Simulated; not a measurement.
# NiCa2N2, a composed functional: a self-consistent calculation at fixed positions

Program: an electronic-structure code (development build), plane waves with its own PAW datasets. The cell is a slab in vacuum. It was generated, and needn't be a real material.

## Input

Lengths are in Å, energies in eV and positions fractional. Keys for the starting density, mixing and convergence are left out.

```yaml
crystal:
  lattice:
    - [3.635814, 0.0, 0.0]
    - [1.813938, -6.437097, 0.0]
    - [0.0, 0.0, 11.932708]
  atoms:
    - { symbol: Ni, position: [0.975324, 0.013814, 0.024138] }
    - { symbol: Ca, position: [0.313879, 0.369614, 0.128175] }
    - { symbol: Ca, position: [0.612869, 0.803454, 0.205442] }
    - { symbol: "N", position: [0.115393, 0.743702, 0.063375] }
    - { symbol: "N", position: [0.772707, 0.429508, 0.270846] }
kpoints:
  mp_grid: { grid: [5, 3, 1], shift: [0.0, 0.5, 0.0] }
magnetization:
  spin_polarized: false
scf:
  occupations: { method: fermi_dirac }
  lower_state_search: "off"
hamiltonian:
  pseudopotentials: { kind: paw }
  xc: { exchange: r2scan, correlation: pbe }
basis:
  ecutwfc: 500
```

## Result

- Free energy: -10252.8704 eV per cell, -2050.5741 eV per atom (its zero depends on the PAW datasets)
- Energy extrapolated to zero smearing: -10252.7281 eV per cell
- Valence electrons: 48
- k-points at the start of the run: 8
- Spin: not polarised

Electrons near each atom are the smooth valence density's integral over a sphere (radii in Å: Ni 1.38, Ca 1.40, N 1.02). The spheres may overlap, only waves up to 11 Å⁻¹ are summed, and the values aren't ionic charges.

| Atom | Electrons |
|---|---|
| Ni 1 | 17.53 |
| Ca 2 | 8.44 |
| Ca 3 | 8.43 |
| N 4 | 4.67 |
| N 5 | 4.42 |

Long-wave Fourier components of the smooth valence density, as its integral over the cell times exp(-iG·r), in electrons:

| h k l | d, Å | Re | Im |
|---|---|---|---|
| 0 0 1 | 11.933 | 30.5 | -25.4 |
| 0 1 0 | 6.437 | 9.01 | 3.04 |
| 0 0 2 | 5.966 | 7.30 | -19.8 |
| 0 1 1 | 5.665 | 16.1 | 4.83 |
| 0 1 -1 | 5.665 | 11.2 | -1.93 |
| 0 1 2 | 4.376 | 18.4 | -3.94 |
| 0 1 -2 | 4.376 | 15.3 | 0.32 |
| 0 0 3 | 3.978 | 6.19 | -6.89 |
| 1 0 0 | 3.499 | 10.5 | 1.85 |
| 1 1 0 | 3.498 | 10.0 | 2.83 |
| 0 1 3 | 3.384 | 10.5 | -6.65 |
| 0 1 -3 | 3.384 | 15.6 | 4.04 |
| 1 0 1 | 3.358 | 16.3 | -1.10 |
| 1 0 -1 | 3.358 | 10.5 | -5.71 |

This state isn't known to be the ground state.
